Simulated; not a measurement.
# CaPdAuSi2, r2SCAN: a self-consistent calculation at fixed positions

Program: an electronic-structure code (development build), plane waves with its own PAW datasets. The cell is a crystal's, with a point defect. It was generated, and needn't be a real material.

## Input

Lengths are in Å, energies in eV and positions fractional. Keys for the starting density, mixing and convergence are left out.

```yaml
crystal:
  lattice:
    - [-0.030644, 4.297766, -0.038411]
    - [4.184365, -0.030644, -0.098347]
    - [2.190915, 2.178107, -5.187488]
  atoms:
    - { symbol: Ca, position: [0.125834, 0.016669, 0.970326] }
    - { symbol: Pd, position: [0.717638, 0.23454, 0.468541] }
    - { symbol: Au, position: [0.311976, 0.75062, 0.477338] }
    - { symbol: Si, position: [0.352113, 0.364819, 0.292241] }
    - { symbol: Si, position: [0.615908, 0.651153, 0.692065] }
kpoints:
  mp_grid: { grid: [5, 5, 4], shift: [0.5, 0.5, 0.5] }
magnetization:
  spin_polarized: false
scf:
  occupations: { method: fermi_dirac }
  lower_state_search: "off"
hamiltonian:
  pseudopotentials: { kind: paw }
  xc: r2scan
basis:
  ecutwfc: 500
```

## Result

- Free energy: -23249.5897 eV per cell, -4649.9179 eV per atom (its zero depends on the PAW datasets)
- Energy extrapolated to zero smearing: -23249.5585 eV per cell
- Valence electrons: 55
- k-points at the start of the run: 50
- Spin: not polarised

Electrons near each atom are the smooth valence density's integral over a sphere (radii in Å: Ca 1.40, Pd 1.40, Au 1.40, Si 1.40). The spheres may overlap, only waves up to 11 Å⁻¹ are summed, and the values aren't ionic charges.

| Atom | Electrons |
|---|---|
| Ca 1 | 8.46 |
| Pd 2 | 17.87 |
| Au 3 | 18.50 |
| Si 4 | 4.04 |
| Si 5 | 4.10 |

Long-wave Fourier components of the smooth valence density, as its integral over the cell times exp(-iG·r), in electrons:

| h k l | d, Å | Re | Im |
|---|---|---|---|
| 0 0 1 | 5.114 | -24.7 | -3.89 |
| 1 0 1 | 3.987 | 12.7 | -3.26 |
| 1 0 0 | 3.936 | -6.04 | -4.66 |
| 0 1 1 | 3.934 | 2.55 | -0.21 |
| 0 1 0 | 3.809 | 5.71 | -0.27 |
| 1 -1 0 | 3.019 | -16.1 | -0.01 |
| 1 1 1 | 2.974 | -15.2 | -6.10 |
| 0 1 2 | 2.704 | 8.43 | 2.18 |
| 1 0 2 | 2.695 | -1.08 | -3.49 |
| 1 0 -1 | 2.648 | 9.35 | -5.57 |
| 1 -1 -1 | 2.624 | 22.0 | -9.95 |
| 1 1 2 | 2.623 | 21.8 | 2.97 |
| 0 1 -1 | 2.585 | 5.29 | -1.32 |
| 1 -1 1 | 2.577 | 23.2 | -1.85 |

This state isn't known to be the ground state.
